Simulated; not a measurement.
# Al6Na2, a composed functional: a self-consistent calculation at fixed positions

Program: an electronic-structure code (development build), plane waves with its own PAW datasets. The cell is a known structure type with other elements put in, at an estimated volume. It was generated, and needn't be a real material.

## Input

Lengths are in Å, energies in eV and positions fractional. Keys for the starting density, mixing and convergence are left out.

```yaml
crystal:
  lattice:
    - [5.114856, 0.0, 0.0]
    - [0.0, 5.114856, 0.0]
    - [0.0, 0.0, 5.114856]
  atoms:
    - { symbol: Al, position: [0.25, 0.0, 0.5] }
    - { symbol: Al, position: [0.5, 0.75, 0.0] }
    - { symbol: Al, position: [0.75, 0.0, 0.5] }
    - { symbol: Al, position: [0.5, 0.25, 0.0] }
    - { symbol: Al, position: [0.0, 0.5, 0.75] }
    - { symbol: Al, position: [0.0, 0.5, 0.25] }
    - { symbol: Na, position: [0.0, 0.0, 0.0] }
    - { symbol: Na, position: [0.5, 0.5, 0.5] }
kpoints:
  mp_grid: { grid: [4, 4, 4], shift: [0.0, 0.0, 0.0] }
magnetization:
  spin_polarized: false
scf:
  occupations: { method: cold, width: 0.0171 }
  lower_state_search: "off"
hamiltonian:
  pseudopotentials: { kind: paw }
  xc:
    exchange: { pbe: { weight: 1.0, kappa: 0.818, mu: 0.2595 } }
    correlation: pbesol
basis:
  ecutwfc: 420
```

## Result

- Free energy: -6254.9515 eV per cell, -781.8689 eV per atom (its zero depends on the PAW datasets)
- Energy extrapolated to zero smearing: -6254.9510 eV per cell
- Valence electrons: 36
- k-points at the start of the run: 10
- Spin: not polarised

Electrons near each atom are the smooth valence density's integral over a sphere (radii in Å: Al 1.40, Na 1.40). The spheres may overlap, only waves up to 11 Å⁻¹ are summed, and the values aren't ionic charges.

| Atom | Electrons |
|---|---|
| Al 1 | 2.12 |
| Al 2 | 2.12 |
| Al 3 | 2.12 |
| Al 4 | 2.12 |
| Al 5 | 2.12 |
| Al 6 | 2.12 |
| Na 7 | 8.72 |
| Na 8 | 8.72 |

Long-wave Fourier components of the smooth valence density, as its integral over the cell times exp(-iG·r), in electrons:

| h k l | d, Å | Re | Im |
|---|---|---|---|
| 0 1 1 | 3.617 | 12.4 | 0.00 |
| 0 1 -1 | 3.617 | 12.4 | 0.00 |
| 1 0 1 | 3.617 | 12.4 | 0.00 |
| 1 0 -1 | 3.617 | 12.4 | 0.00 |
| 1 1 0 | 3.617 | 12.4 | 0.00 |
| 1 -1 0 | 3.617 | 12.4 | 0.00 |
| 0 0 2 | 2.557 | 13.0 | 0.00 |
| 0 2 0 | 2.557 | 13.0 | 0.00 |
| 2 0 0 | 2.557 | 13.0 | 0.00 |
| 0 1 2 | 2.287 | -0.06 | 0.00 |
| 0 1 -2 | 2.287 | -0.06 | 0.00 |
| 0 2 1 | 2.287 | 0.06 | 0.00 |
| 0 2 -1 | 2.287 | 0.06 | 0.00 |
| 1 0 2 | 2.287 | 0.06 | 0.00 |

This state isn't known to be the ground state.
